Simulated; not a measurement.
# BH3, PBE0: a self-consistent calculation at fixed positions

Program: an electronic-structure code (development build), plane waves with its own PAW datasets. The system is an isolated atom, molecule or cluster in a periodic box.

## Input

Lengths are in Å, energies in eV and positions fractional. Keys for the starting density, mixing and convergence are left out.

```yaml
crystal:
  lattice:
    - [12.218172, 0.0, 0.0]
    - [0.0, 12.104428, 0.0]
    - [0.0, 0.0, 12.390931]
  atoms:
    - { symbol: B, position: [0.49115058, 0.484781713, 0.48943174] }
    - { symbol: H, position: [0.481749518, 0.442602461, 0.567631385] }
    - { symbol: H, position: [0.43848208, 0.557397539, 0.456331574] }
    - { symbol: H, position: [0.56151792, 0.445431675, 0.432368615] }
kpoints:
  mp_grid: { grid: [1, 1, 1], shift: [0, 0, 0] }
magnetization:
  spin_polarized: false
scf:
  occupations: { method: fixed }
hamiltonian:
  pseudopotentials: { kind: paw }
  xc: pbe0
basis:
  ecutwfc: 420
```

## Result

- Free energy: -202.7327 eV per cell, -50.6832 eV per atom (its zero depends on the PAW datasets)
- Valence electrons: 6
- k-points at the start of the run: 1
- Spin: not polarised

Electrons near each atom are the smooth valence density's integral over a sphere (radii in Å: B 1.15, H 0.66). The spheres may overlap, only waves up to 11 Å⁻¹ are summed, and the values aren't ionic charges.

| Atom | Electrons |
|---|---|
| B 1 | 3.25 |
| H 2 | 0.88 |
| H 3 | 0.82 |
| H 4 | 0.79 |

Long-wave Fourier components of the smooth valence density, as its integral over the cell times exp(-iG·r), in electrons:

| h k l | d, Å | Re | Im |
|---|---|---|---|
| 0 0 1 | 12.391 | -5.56 | -0.47 |
| 1 0 0 | 12.218 | -5.62 | -0.27 |
| 0 1 0 | 12.104 | -5.58 | -0.61 |
| 1 0 1 | 8.700 | 5.33 | 0.67 |
| 1 0 -1 | 8.700 | 5.09 | -0.14 |
| 0 1 1 | 8.659 | 5.27 | 0.97 |
| 0 1 -1 | 8.659 | 5.07 | 0.10 |
| 1 1 0 | 8.599 | 5.48 | 0.84 |
| 1 -1 0 | 8.599 | 5.00 | -0.34 |
| 1 1 1 | 7.064 | -5.28 | -1.25 |
| 1 1 -1 | 7.064 | -4.87 | -0.29 |
| 1 -1 1 | 7.064 | -4.64 | -0.01 |
| 1 -1 -1 | 7.064 | -4.63 | 0.55 |
| 0 0 2 | 6.196 | 4.39 | 0.81 |

This state isn't known to be the ground state.
